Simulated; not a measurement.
# Pt2Nb2O5, r2SCAN: a self-consistent calculation at fixed positions

Program: an electronic-structure code (development build), plane waves with its own PAW datasets. The cell is a crystal's, with a point defect. It was generated, and needn't be a real material.

## Input

Lengths are in Å, energies in eV and positions fractional. Keys for the starting density, mixing and convergence are left out.

```yaml
crystal:
  lattice:
    - [-0.008239, 5.205758, -0.016007]
    - [5.206661, -0.008239, -0.00826]
    - [2.605058, 2.610091, -3.697728]
  atoms:
    - { symbol: Pt, position: [0.744168, 0.243393, 0.508667] }
    - { symbol: Pt, position: [0.25963, 0.754898, 0.497866] }
    - { symbol: Nb, position: [0.995501, 0.995794, 0.008038] }
    - { symbol: Nb, position: [0.49803, 0.496313, 0.998137] }
    - { symbol: O, position: [0.726465, 0.22205, 0.010917] }
    - { symbol: O, position: [0.234421, 0.260382, 0.014275] }
    - { symbol: O, position: [0.265268, 0.764373, 0.007256] }
    - { symbol: O, position: [0.245363, 0.256964, 0.497078] }
    - { symbol: O, position: [0.761007, 0.747007, 0.482935] }
kpoints:
  mp_grid: { grid: [4, 4, 5], shift: [0.5, 0.5, 0.0] }
magnetization:
  spin_polarized: false
scf:
  occupations: { method: cold, width: 0.0497 }
  lower_state_search: "off"
hamiltonian:
  pseudopotentials: { kind: paw }
  xc: r2scan
basis:
  ecutwfc: 500
```

## Result

- Free energy: -37037.5339 eV per cell, -4115.2815 eV per atom (its zero depends on the PAW datasets)
- Energy extrapolated to zero smearing: -37037.5347 eV per cell
- Valence electrons: 92
- k-points at the start of the run: 40
- Spin: not polarised

Electrons near each atom are the smooth valence density's integral over a sphere (radii in Å: Pt 1.40, Nb 1.40, O 0.95). The spheres may overlap, only waves up to 11 Å⁻¹ are summed, and the values aren't ionic charges.

| Atom | Electrons |
|---|---|
| Pt 1 | 16.84 |
| Pt 2 | 16.84 |
| Nb 3 | 13.19 |
| Nb 4 | 13.08 |
| O 5 | 5.96 |
| O 6 | 5.98 |
| O 7 | 5.94 |
| O 8 | 5.93 |
| O 9 | 6.00 |

Long-wave Fourier components of the smooth valence density, as its integral over the cell times exp(-iG·r), in electrons:

| h k l | d, Å | Re | Im |
|---|---|---|---|
| 1 0 1 | 4.265 | -0.72 | -5.62 |
| 0 1 1 | 4.259 | 1.16 | -5.66 |
| 0 1 0 | 4.246 | 1.70 | -5.12 |
| 1 0 0 | 4.240 | -1.56 | -5.10 |
| 1 -1 0 | 3.687 | -4.72 | 1.25 |
| 0 0 1 | 3.686 | -4.66 | -1.42 |
| 1 1 1 | 3.675 | 5.11 | 1.80 |
| 1 1 2 | 2.611 | 26.2 | -1.37 |
| 1 -1 1 | 2.609 | 18.0 | -0.58 |
| 1 -1 -1 | 2.604 | 17.9 | 1.51 |
| 0 2 1 | 2.603 | 26.6 | 1.12 |
| 2 0 1 | 2.603 | 26.5 | -0.76 |
| 1 1 0 | 2.594 | 25.8 | 1.11 |
| 1 0 2 | 2.227 | -0.99 | -4.08 |

This state isn't known to be the ground state.
